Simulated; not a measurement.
# Ta2S6Cu2, PBE: a self-consistent calculation at fixed positions

Program: an electronic-structure code (development build), plane waves with its own PAW datasets. The cell is a known structure type with other elements put in, at an estimated volume. It was generated, and needn't be a real material.

## Input

Lengths are in Å, energies in eV and positions fractional. Keys for the starting density, mixing and convergence are left out.

```yaml
crystal:
  lattice:
    - [3.323099, 0.0, 0.0]
    - [1.66155, -6.921262, 0.0]
    - [0.0, 0.0, -7.628312]
  atoms:
    - { symbol: Ta, position: [0.2621, 0.4758, 0.75] }
    - { symbol: Ta, position: [0.7379, 0.5242, 0.25] }
    - { symbol: S, position: [0.893, 0.214, 0.75] }
    - { symbol: S, position: [0.107, 0.786, 0.25] }
    - { symbol: Cu, position: [0.0, 0.0, 0.5] }
    - { symbol: Cu, position: [0.0, 0.0, 0.0] }
    - { symbol: S, position: [0.672, 0.656, 0.575] }
    - { symbol: S, position: [0.328, 0.344, 0.075] }
    - { symbol: S, position: [0.328, 0.344, 0.425] }
    - { symbol: S, position: [0.672, 0.656, 0.925] }
kpoints:
  mp_grid: { grid: [6, 3, 3], shift: [0.0, 0.5, 0.0] }
magnetization:
  spin_polarized: false
scf:
  occupations: { method: fermi_dirac }
  lower_state_search: "off"
hamiltonian:
  pseudopotentials: { kind: paw }
  xc: pbe
basis:
  ecutwfc: 420
```

## Result

- Free energy: -38533.1227 eV per cell, -3853.3123 eV per atom (its zero depends on the PAW datasets)
- Energy extrapolated to zero smearing: -38533.1088 eV per cell
- Valence electrons: 100
- k-points at the start of the run: 20
- Spin: not polarised

Electrons near each atom are the smooth valence density's integral over a sphere (radii in Å: Ta 1.40, S 1.32, Cu 1.40). The spheres may overlap, only waves up to 11 Å⁻¹ are summed, and the values aren't ionic charges.

| Atom | Electrons |
|---|---|
| Ta 1 | 11.38 |
| Ta 2 | 11.38 |
| S 3 | 5.51 |
| S 4 | 5.51 |
| Cu 5 | 18.19 |
| Cu 6 | 18.19 |
| S 7 | 5.49 |
| S 8 | 5.49 |
| S 9 | 5.49 |
| S 10 | 5.49 |

Long-wave Fourier components of the smooth valence density, as the integral over the cell of the density times exp(-iG·r), in electrons:

| h k l | d, Å | Re | Im |
|---|---|---|---|
| 0 1 0 | 6.921 | 4.64 | 0.00 |
| 0 1 1 | 5.126 | 5.01 | 0.00 |
| 0 1 -1 | 5.126 | -5.01 | 0.00 |
| 0 0 2 | 3.814 | 16.7 | 0.00 |
| 0 2 0 | 3.461 | 34.5 | 0.00 |
| 0 1 2 | 3.341 | 39.4 | 0.00 |
| 0 1 -2 | 3.341 | 39.4 | 0.00 |
| 1 0 0 | 3.231 | 28.0 | 0.00 |
| 1 1 0 | 3.231 | 28.0 | 0.00 |
| 0 2 1 | 3.151 | 3.09 | 0.00 |
| 0 2 -1 | 3.151 | -3.09 | 0.00 |
| 1 0 1 | 2.975 | 5.50 | 0.00 |
| 1 0 -1 | 2.975 | -5.50 | 0.00 |
| 1 1 1 | 2.975 | -5.50 | 0.00 |

This state isn't known to be the ground state.
